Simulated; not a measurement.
# BF3, a composed functional: a self-consistent calculation at fixed positions

Program: an electronic-structure code (development build), plane waves with its own PAW datasets. The system is an isolated atom, molecule or cluster in a periodic box.

## Input

Lengths are in Å, energies in eV and positions fractional. Keys for the starting density, mixing and convergence are left out.

```yaml
crystal:
  lattice:
    - [9.849867, 0.0, 0.0]
    - [0.0, 9.849867, 0.0]
    - [0.0, 0.0, 9.849867]
  atoms:
    - { symbol: B, position: [0.5, 0.5, 0.5] }
    - { symbol: F, position: [0.631055234, 0.5, 0.553839693] }
    - { symbol: F, position: [0.434472383, 0.613497162, 0.553839693] }
    - { symbol: F, position: [0.434472383, 0.386502838, 0.553839693] }
kpoints:
  mp_grid: { grid: [1, 1, 1], shift: [0.0, 0.0, 0.0] }
magnetization:
  spin_polarized: false
scf:
  occupations: { method: fermi_dirac }
  lower_state_search: "off"
hamiltonian:
  pseudopotentials: { kind: paw }
  xc: { exchange: r2scan, correlation: pbe }
basis:
  ecutwfc: 500
```

## Result

- Free energy: -2586.5396 eV per cell, -646.6349 eV per atom (its zero depends on the PAW datasets)
- Energy extrapolated to zero smearing: -2586.5396 eV per cell
- Valence electrons: 24
- k-points at the start of the run: 1
- Spin: not polarised

Electrons near each atom are the smooth valence density's integral over a sphere (radii in Å: B 1.15, F 0.96). The spheres may overlap, only waves up to 11 Å⁻¹ are summed, and the values aren't ionic charges.

| Atom | Electrons |
|---|---|
| B 1 | 4.97 |
| F 2 | 6.82 |
| F 3 | 6.82 |
| F 4 | 6.82 |

Long-wave Fourier components of the smooth valence density, as its integral over the cell times exp(-iG·r), in electrons:

| h k l | d, Å | Re | Im |
|---|---|---|---|
| 0 0 1 | 9.850 | -22.1 | 7.09 |
| 0 1 0 | 9.850 | -19.8 | 0.00 |
| 1 0 0 | 9.850 | -19.8 | -0.47 |
| 0 1 1 | 6.965 | 18.2 | -5.80 |
| 0 1 -1 | 6.965 | 18.2 | 5.80 |
| 1 0 1 | 6.965 | 18.4 | -5.36 |
| 1 0 -1 | 6.965 | 18.1 | 6.22 |
| 1 1 0 | 6.965 | 16.1 | -0.88 |
| 1 -1 0 | 6.965 | 16.1 | -0.88 |
| 1 1 1 | 5.687 | -14.5 | 5.46 |
| 1 1 -1 | 5.687 | -15.1 | -3.85 |
| 1 -1 1 | 5.687 | -14.5 | 5.46 |
| 1 -1 -1 | 5.687 | -15.1 | -3.85 |
| 0 0 2 | 4.925 | 17.0 | -12.3 |

This state isn't known to be the ground state.
